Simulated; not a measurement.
# Cs2O2Ni, PBEsol with spin-orbit coupling: a self-consistent calculation at fixed positions

Program: an electronic-structure code (development build), plane waves with its own PAW datasets. The cell is a known structure type with other elements put in, then strained and with its atoms displaced. It was generated, and needn't be a real material.

## Input

Lengths are in Å, energies in eV and positions fractional. Keys for the starting density, mixing and convergence are left out.

```yaml
crystal:
  lattice:
    - [0.018398, 4.349427, -0.069231]
    - [4.382297, 0.018398, -0.029216]
    - [2.246444, 2.293143, -6.877729]
  atoms:
    - { symbol: Cs, position: [0.335318, 0.372542, 0.313111] }
    - { symbol: Cs, position: [0.657982, 0.631002, 0.69931] }
    - { symbol: O, position: [0.122313, 0.13918, 0.726502] }
    - { symbol: O, position: [0.859023, 0.8789, 0.255885] }
    - { symbol: Ni, position: [0.998972, 0.023597, 0.982867], spin: 2, spin_axis: [0.29597, 0.30213, -0.90616] }
kpoints:
  mp_grid: { grid: [5, 4, 3], shift: [0.5, 0.0, 0.5] }
magnetization:
  noncollinear: true
  spin_orbit: true
scf:
  occupations: { method: fermi_dirac, width: 0.0222 }
hamiltonian:
  pseudopotentials: { kind: paw_fr }
  xc: pbesol
basis:
  ecutwfc: 420
```

## Result

- Free energy: -18106.9430 eV per cell, -3621.3886 eV per atom (its zero depends on the PAW datasets)
- Energy extrapolated to zero smearing: -18106.9430 eV per cell
- Valence electrons: 48
- k-points at the start of the run: 60
- Spin: spinor wavefunctions
- Total spin moment of the cell: about (1.4, 1.4, 0.1) μB

Electrons near each atom are the smooth valence density's integral over a sphere (radii in Å: Cs 1.40, O 0.95, Ni 1.38). The spheres may overlap, only waves up to 11 Å⁻¹ are summed, and the values aren't ionic charges. The spin moments are the program's own, under a smooth weight round each atom that overlaps its neighbours', so an atom can show some of a neighbour's spin and they needn't add up to the total.

| Atom | Electrons | Spin moment (x, y, z), μB |
|---|---|---|
| Cs 1 | 6.70 | 0.00, 0.00, 0.00 |
| Cs 2 | 6.71 | 0.00, 0.00, 0.00 |
| O 3 | 5.56 | 0.33, 0.35, 0.01 |
| O 4 | 5.48 | 0.32, 0.33, 0.01 |
| Ni 5 | 17.96 | 0.85, 0.89, 0.03 |

Long-wave Fourier components of the smooth valence density, as its integral over the cell times exp(-iG·r), in electrons:

| h k l | d, Å | Re | Im |
|---|---|---|---|
| 0 0 1 | 6.825 | 10.8 | 1.91 |
| 0 1 1 | 4.188 | 18.0 | -0.41 |
| 1 0 1 | 4.181 | 16.2 | 2.66 |
| 0 1 0 | 4.156 | 15.6 | -2.59 |
| 1 0 0 | 4.105 | 17.2 | 0.41 |
| 0 0 2 | 3.413 | -1.33 | 2.45 |
| 1 0 2 | 3.195 | 12.6 | 1.43 |
| 0 1 2 | 3.177 | 12.9 | -0.07 |
| 0 1 -1 | 3.136 | 12.1 | -2.51 |
| 1 1 1 | 3.099 | 29.2 | -0.12 |
| 1 0 -1 | 3.095 | 12.5 | -1.03 |
| 1 -1 0 | 3.074 | 28.6 | 3.35 |
| 1 1 2 | 2.856 | 9.69 | 1.02 |
| 1 -1 1 | 2.817 | 11.0 | 3.27 |

This state isn't known to be the ground state.
